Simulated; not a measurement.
# Ru2Sb4, PBE: a self-consistent calculation at fixed positions

Program: an electronic-structure code (development build), plane waves with its own PAW datasets. The cell is a crystal's, with a point defect. It was generated, and needn't be a real material.

## Input

Lengths are in Å, energies in eV and positions fractional. Keys for the starting density, mixing and convergence are left out.

```yaml
crystal:
  lattice:
    - [5.827239, 0.036562, -0.075854]
    - [0.041651, 6.582772, -0.109046]
    - [-0.041484, -0.05235, 3.218352]
  atoms:
    - { symbol: Ru, position: [0.991863, 0.98486, 0.957965] }
    - { symbol: Sb, position: [0.531219, 0.537589, 0.447839] }
    - { symbol: Sb, position: [0.20154, 0.352044, 0.066353] }
    - { symbol: Ru, position: [0.846321, 0.626663, 0.015976] }
    - { symbol: Sb, position: [0.669567, 0.171238, 0.524074] }
    - { symbol: Sb, position: [0.34753, 0.869464, 0.45449] }
kpoints:
  mp_grid: { grid: [3, 3, 6], shift: [0.5, 0.0, 0.5] }
magnetization:
  spin_polarized: false
scf:
  occupations: { method: fermi_dirac }
  lower_state_search: "off"
hamiltonian:
  pseudopotentials: { kind: paw }
  xc: pbe
basis:
  ecutwfc: 420
```

## Result

- Free energy: -37689.6863 eV per cell, -6281.6144 eV per atom (its zero depends on the PAW datasets)
- Energy extrapolated to zero smearing: -37689.5963 eV per cell
- Valence electrons: 92
- k-points at the start of the run: 27
- Spin: not polarised

Electrons near each atom are the smooth valence density's integral over a sphere (radii in Å: Ru 1.40, Sb 1.40). The spheres may overlap, only waves up to 11 Å⁻¹ are summed, and the values aren't ionic charges.

| Atom | Electrons |
|---|---|
| Ru 1 | 15.16 |
| Sb 2 | 13.82 |
| Sb 3 | 13.28 |
| Ru 4 | 15.21 |
| Sb 5 | 13.31 |
| Sb 6 | 13.38 |

Long-wave Fourier components of the smooth valence density, as its integral over the cell times exp(-iG·r), in electrons:

| h k l | d, Å | Re | Im |
|---|---|---|---|
| 0 1 0 | 6.580 | -1.20 | 2.17 |
| 1 0 0 | 5.825 | -0.29 | 3.22 |
| 1 1 0 | 4.388 | 8.04 | -2.90 |
| 1 -1 0 | 4.336 | 10.2 | -4.82 |
| 0 2 0 | 3.290 | 10.0 | -2.16 |
| 0 0 1 | 3.216 | 1.59 | -6.40 |
| 0 1 -1 | 2.927 | -5.25 | -6.19 |
| 2 0 0 | 2.913 | -0.60 | 2.30 |
| 1 2 0 | 2.879 | 32.8 | 1.78 |
| 0 1 1 | 2.853 | -2.73 | 7.44 |
| 1 -2 0 | 2.850 | -25.7 | -0.78 |
| 1 0 -1 | 2.847 | 38.2 | -5.96 |
| 1 0 1 | 2.786 | 27.3 | 2.56 |
| 2 1 0 | 2.675 | -16.7 | 10.2 |

This state isn't known to be the ground state.
